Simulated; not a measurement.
# Co2F6, PBE: a self-consistent calculation at fixed positions

Program: an electronic-structure code (development build), plane waves with its own PAW datasets. The cell is a known structure type with other elements put in, at an estimated volume. It was generated, and needn't be a real material.

## Input

Lengths are in Å, energies in eV and positions fractional. Keys for the starting density, mixing and convergence are left out.

```yaml
crystal:
  lattice:
    - [0.0, 3.78176835, 3.78176835]
    - [3.78176835, 0.0, 3.78176835]
    - [3.78176835, 3.78176835, 0.0]
  symmetry: { detect: false, time_reversal: true }
  atoms:
    - { symbol: Co, position: [0.0, 0.0, 0.0], spin: 4.0 }
    - { symbol: Co, position: [0.5, 0.5, 0.5], spin: -4.0 }
    - { symbol: F, position: [0.75, 0.25, 0.25] }
    - { symbol: F, position: [0.25, 0.75, 0.75] }
    - { symbol: F, position: [0.25, 0.75, 0.25] }
    - { symbol: F, position: [0.75, 0.25, 0.75] }
    - { symbol: F, position: [0.25, 0.25, 0.75] }
    - { symbol: F, position: [0.75, 0.75, 0.25] }
kpoints:
  mp_grid: { grid: [4, 4, 4], shift: [0.0, 0.0, 0.0] }
magnetization:
  spin_polarized: true
scf:
  occupations: { method: fermi_dirac, width: 0.0324 }
hamiltonian:
  pseudopotentials: { kind: paw }
  xc: pbe
basis:
  ecutwfc: 420
```

## Result

- Free energy: -15099.7103 eV per cell, -1887.4638 eV per atom (its zero depends on the PAW datasets)
- Energy extrapolated to zero smearing: -15099.7037 eV per cell
- Valence electrons: 76
- k-points at the start of the run: 36
- Spin: collinear
- Total spin moment of the cell: about 0.0 μB

Electrons near each atom are the smooth valence density's integral over a sphere (radii in Å: Co 1.39, F 0.96). The spheres may overlap, only waves up to 11 Å⁻¹ are summed, and the values aren't ionic charges. The spin moments are the program's own, from other spheres that don't overlap.

| Atom | Electrons | Spin moment, μB |
|---|---|---|
| Co 1 | 17.31 | 2.79 |
| Co 2 | 17.31 | -2.79 |
| F 3 | 6.71 | 0.03 |
| F 4 | 6.71 | 0.03 |
| F 5 | 6.71 | 0.00 |
| F 6 | 6.71 | 0.00 |
| F 7 | 6.71 | -0.03 |
| F 8 | 6.71 | -0.03 |

Long-wave Fourier components of the smooth valence density, as the integral over the cell of the density times exp(-iG·r), in electrons:

| h k l | d, Å | Re | Im |
|---|---|---|---|
| 1 0 0 | 4.367 | 0.02 | 0.00 |
| 0 0 1 | 4.367 | -0.02 | 0.00 |
| 1 1 0 | 3.782 | 38.9 | 0.00 |
| 0 1 1 | 3.782 | 38.9 | 0.00 |
| 1 0 1 | 3.782 | 38.8 | 0.00 |
| 0 1 -1 | 2.674 | 12.9 | 0.00 |
| 1 0 -1 | 2.674 | 12.8 | 0.00 |
| 1 -1 0 | 2.674 | 12.9 | 0.00 |
| 1 2 1 | 2.674 | 12.9 | 0.00 |
| 2 1 1 | 2.674 | 12.8 | 0.00 |
| 1 1 2 | 2.674 | 12.8 | 0.00 |
| 0 2 1 | 2.280 | 0.09 | 0.00 |
| 1 1 -1 | 2.280 | -0.10 | 0.00 |
| 1 2 0 | 2.280 | -0.09 | 0.00 |

This state isn't known to be the ground state.
